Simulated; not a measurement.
# AgYb, r2SCAN: a self-consistent calculation at fixed positions

Program: an electronic-structure code (development build), plane waves with its own PAW datasets. The cell is a known structure type with other elements put in, at an estimated volume. It was generated, and needn't be a real material.

## Input

Lengths are in Å, energies in eV and positions fractional. Keys for the starting density, mixing and convergence are left out.

```yaml
crystal:
  lattice:
    - [3.567779, 0.0, 0.0]
    - [0.0, 3.567779, 0.0]
    - [0.0, 0.0, 3.567779]
  atoms:
    - { symbol: Ag, position: [0.0, 0.0, 0.0] }
    - { symbol: Yb, position: [0.5, 0.5, 0.5] }
kpoints:
  mp_grid: { grid: [5, 5, 5], shift: [0.0, 0.0, 0.0] }
magnetization:
  spin_polarized: false
scf:
  occupations: { method: fermi_dirac }
  lower_state_search: standard
hamiltonian:
  pseudopotentials: { kind: paw }
  xc: r2scan
basis:
  ecutwfc: 500
```

## Result

- Free energy: -21410.4863 eV per cell, -10705.2432 eV per atom (its zero depends on the PAW datasets)
- Energy extrapolated to zero smearing: -21410.4344 eV per cell
- Valence electrons: 43
- k-points at the start of the run: 10
- Spin: not polarised

Electrons near each atom are the smooth valence density's integral over a sphere (radii in Å: Ag 1.40, Yb 1.40). The spheres may overlap, only waves up to 11 Å⁻¹ are summed, and the values aren't ionic charges.

| Atom | Electrons |
|---|---|
| Ag 1 | 18.18 |
| Yb 2 | 22.05 |

Long-wave Fourier components of the smooth valence density, as its integral over the cell times exp(-iG·r), in electrons:

| h k l | d, Å | Re | Im |
|---|---|---|---|
| 0 0 1 | 3.568 | -3.85 | 0.00 |
| 0 1 0 | 3.568 | -3.85 | 0.00 |
| 1 0 0 | 3.568 | -3.85 | 0.00 |
| 0 1 1 | 2.523 | 25.6 | 0.00 |
| 0 1 -1 | 2.523 | 25.6 | 0.00 |
| 1 0 1 | 2.523 | 25.6 | 0.00 |
| 1 0 -1 | 2.523 | 25.6 | 0.00 |
| 1 1 0 | 2.523 | 25.6 | 0.00 |
| 1 -1 0 | 2.523 | 25.6 | 0.00 |
| 1 1 1 | 2.060 | -3.76 | 0.00 |
| 1 1 -1 | 2.060 | -3.76 | 0.00 |
| 1 -1 1 | 2.060 | -3.76 | 0.00 |
| 1 -1 -1 | 2.060 | -3.76 | 0.00 |
| 0 0 2 | 1.784 | 17.4 | 0.00 |

This state isn't known to be the ground state.
